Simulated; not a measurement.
# TeI2, r2SCAN: a self-consistent calculation at fixed positions

Program: an electronic-structure code (development build), plane waves with its own PAW datasets. The cell is a known structure type with other elements put in, then strained and with its atoms displaced. It was generated, and needn't be a real material.

## Input

Lengths are in Å, energies in eV and positions fractional. Keys for the starting density, mixing and convergence are left out.

```yaml
crystal:
  lattice:
    - [-0.03388, 4.57596, 4.486883]
    - [4.271967, 0.176542, 4.276461]
    - [4.235695, 4.329266, 0.212814]
  atoms:
    - { symbol: Te, position: [0.933356, 0.98313, 0.041818] }
    - { symbol: I, position: [0.233019, 0.292485, 0.29711] }
    - { symbol: I, position: [0.638203, 0.80255, 0.746245] }
kpoints:
  mp_grid: { grid: [4, 4, 4], shift: [0.5, 0.5, 0.5] }
magnetization:
  spin_polarized: false
scf:
  occupations: { method: fermi_dirac }
  lower_state_search: "off"
hamiltonian:
  pseudopotentials: { kind: paw }
  xc: r2scan
basis:
  ecutwfc: 500
```

## Result

- Free energy: -22049.2964 eV per cell, -7349.7655 eV per atom (its zero depends on the PAW datasets)
- Energy extrapolated to zero smearing: -22049.2381 eV per cell
- Valence electrons: 50
- k-points at the start of the run: 32
- Spin: not polarised

Electrons near each atom are the smooth valence density's integral over a sphere (radii in Å: Te 1.40, I 1.40). The spheres may overlap, only waves up to 11 Å⁻¹ are summed, and the values aren't ionic charges.

| Atom | Electrons |
|---|---|
| Te 1 | 13.69 |
| I 2 | 14.92 |
| I 3 | 14.93 |

Long-wave Fourier components of the smooth valence density, as its integral over the cell times exp(-iG·r), in electrons:

| h k l | d, Å | Re | Im |
|---|---|---|---|
| 1 0 0 | 5.152 | 4.24 | 2.02 |
| 1 1 1 | 5.099 | 23.7 | 2.91 |
| 0 1 0 | 4.830 | 13.2 | 1.03 |
| 0 0 1 | 4.776 | 7.78 | -2.62 |
| 1 0 1 | 4.348 | -10.6 | -4.34 |
| 0 1 1 | 4.270 | -11.4 | 8.85 |
| 1 1 0 | 4.260 | -14.4 | 3.32 |
| 2 1 1 | 3.204 | 22.2 | 11.9 |
| 1 -1 0 | 3.072 | 23.9 | 15.5 |
| 1 1 2 | 3.022 | 25.9 | -2.74 |
| 1 2 1 | 3.019 | 26.2 | -2.67 |
| 1 0 -1 | 3.013 | 24.5 | 16.3 |
| 0 1 -1 | 2.904 | 27.5 | 0.17 |
| 2 0 1 | 2.699 | 16.8 | 12.4 |

This state isn't known to be the ground state.
